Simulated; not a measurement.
# K5Cd2Sb4O2, r2SCAN: a self-consistent calculation at fixed positions

Program: an electronic-structure code (development build), plane waves with its own PAW datasets. The cell is a known structure type with other elements put in, at an estimated volume. It was generated, and needn't be a real material.

## Input

Lengths are in Å, energies in eV and positions fractional. Keys for the starting density, mixing and convergence are left out.

```yaml
crystal:
  lattice:
    - [0.0, 4.916898, 0.0]
    - [8.604247, -2.458449, 0.0]
    - [-0.344369, 2.458449, -8.995771]
  atoms:
    - { symbol: K, position: [0.02659, 0.3501, 0.29692] }
    - { symbol: K, position: [0.97341, 0.6499, 0.70308] }
    - { symbol: K, position: [0.2997, 0.94944, 0.35004] }
    - { symbol: K, position: [0.7003, 0.05056, 0.64996] }
    - { symbol: K, position: [0.0, 0.0, 0.0] }
    - { symbol: Cd, position: [0.26114, 0.39981, 0.87753] }
    - { symbol: Cd, position: [0.73886, 0.60019, 0.12247] }
    - { symbol: Sb, position: [0.36548, 0.72058, 0.98962] }
    - { symbol: Sb, position: [0.63452, 0.27942, 0.01038] }
    - { symbol: Sb, position: [0.39272, 0.35212, 0.56668] }
    - { symbol: Sb, position: [0.60728, 0.64788, 0.43332] }
    - { symbol: O, position: [0.1297, 0.9462, 0.6868] }
    - { symbol: O, position: [0.8703, 0.0538, 0.3132] }
kpoints:
  mp_grid: { grid: [4, 2, 2], shift: [0.0, 0.5, 0.0] }
magnetization:
  spin_polarized: false
scf:
  occupations: { method: gaussian, width: 0.0938 }
  lower_state_search: "off"
hamiltonian:
  pseudopotentials: { kind: paw }
  xc: r2scan
basis:
  ecutwfc: 500
```

## Result

- Free energy: -51382.7733 eV per cell, -3952.5210 eV per atom (its zero depends on the PAW datasets)
- Energy extrapolated to zero smearing: -51382.7505 eV per cell
- Valence electrons: 157
- k-points at the start of the run: 8
- Spin: not polarised

Electrons near each atom are the smooth valence density's integral over a sphere (radii in Å: K 1.40, Cd 1.40, Sb 1.40, O 0.95). The spheres may overlap, only waves up to 11 Å⁻¹ are summed, and the values aren't ionic charges.

| Atom | Electrons |
|---|---|
| K 1 | 7.88 |
| K 2 | 7.88 |
| K 3 | 7.86 |
| K 4 | 7.86 |
| K 5 | 7.87 |
| Cd 6 | 18.73 |
| Cd 7 | 18.73 |
| Sb 8 | 13.08 |
| Sb 9 | 13.08 |
| Sb 10 | 13.03 |
| Sb 11 | 13.03 |
| O 12 | 5.43 |
| O 13 | 5.43 |

Long-wave Fourier components of the smooth valence density, as its integral over the cell times exp(-iG·r), in electrons:

| h k l | d, Å | Re | Im |
|---|---|---|---|
| 0 0 1 | 8.996 | 18.7 | 0.00 |
| 0 1 0 | 8.598 | -26.8 | 0.00 |
| 0 1 -1 | 6.338 | -24.2 | 0.00 |
| 0 1 1 | 6.100 | -4.05 | 0.00 |
| 1 0 0 | 4.584 | -12.5 | 0.00 |
| 1 -1 1 | 4.584 | -12.5 | 0.00 |
| 1 0 1 | 4.561 | 26.8 | 0.00 |
| 1 -1 0 | 4.561 | 26.8 | 0.00 |
| 0 0 2 | 4.498 | 23.0 | 0.00 |
| 0 2 0 | 4.299 | 4.05 | 0.00 |
| 0 1 -2 | 4.050 | -19.2 | 0.00 |
| 0 2 -1 | 3.938 | 8.01 | 0.00 |
| 0 1 2 | 3.924 | -4.47 | 0.00 |
| 0 2 1 | 3.822 | -26.6 | 0.00 |

This state isn't known to be the ground state.
